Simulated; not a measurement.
# ZrSi, a composed functional: a self-consistent calculation at fixed positions

Program: an electronic-structure code (development build), plane waves with its own PAW datasets. The system is an isolated atom, molecule or cluster in a periodic box.

## Input

Lengths are in Å, energies in eV and positions fractional. Keys for the starting density, mixing and convergence are left out.

```yaml
crystal:
  lattice:
    - [11.445888, 0.0, 0.0]
    - [0.0, 8.408951, 0.0]
    - [0.0, 0.0, 14.163443]
  atoms:
    - { symbol: Zr, position: [0.043994, 0.250818, 0.189855] }
    - { symbol: Si, position: [0.882373, 0.246109, 0.438219] }
kpoints:
  mp_grid: { grid: [1, 1, 1], shift: [0.0, 0.0, 0.0] }
magnetization:
  spin_polarized: false
scf:
  occupations: { method: fermi_dirac, width: 0.0109 }
  lower_state_search: "off"
hamiltonian:
  pseudopotentials: { kind: paw }
  xc: { exchange: r2scan, correlation: pbesol }
basis:
  ecutwfc: 500
```

## Result

- Free energy: -4831.1541 eV per cell, -2415.5770 eV per atom (its zero depends on the PAW datasets)
- Energy extrapolated to zero smearing: -4831.1541 eV per cell
- Valence electrons: 16
- k-points at the start of the run: 1
- Spin: not polarised

Electrons near each atom are the smooth valence density's integral over a sphere (radii in Å: Zr 1.40, Si 1.40). The spheres may overlap, only waves up to 11 Å⁻¹ are summed, and the values aren't ionic charges.

| Atom | Electrons |
|---|---|
| Zr 1 | 9.66 |
| Si 2 | 2.51 |

Long-wave Fourier components of the smooth valence density, as its integral over the cell times exp(-iG·r), in electrons:

| h k l | d, Å | Re | Im |
|---|---|---|---|
| 0 0 1 | 14.163 | 0.66 | -12.1 |
| 1 0 0 | 11.446 | 13.5 | -0.57 |
| 1 0 1 | 8.902 | -0.35 | -13.8 |
| 1 0 -1 | 8.902 | 3.27 | 7.48 |
| 0 1 0 | 8.409 | 0.04 | -13.9 |
| 0 1 1 | 7.231 | -10.7 | -0.56 |
| 0 1 -1 | 7.231 | 10.5 | -0.57 |
| 0 0 2 | 7.082 | -5.34 | -4.72 |
| 1 1 0 | 6.777 | -0.52 | -11.8 |
| 1 -1 0 | 6.777 | 0.49 | 11.9 |
| 1 1 1 | 6.113 | -12.2 | 0.28 |
| 1 1 -1 | 6.113 | 6.55 | -2.96 |
| 1 -1 1 | 6.113 | 12.1 | -0.34 |
| 1 -1 -1 | 6.113 | -6.71 | 2.79 |

This state isn't known to be the ground state.
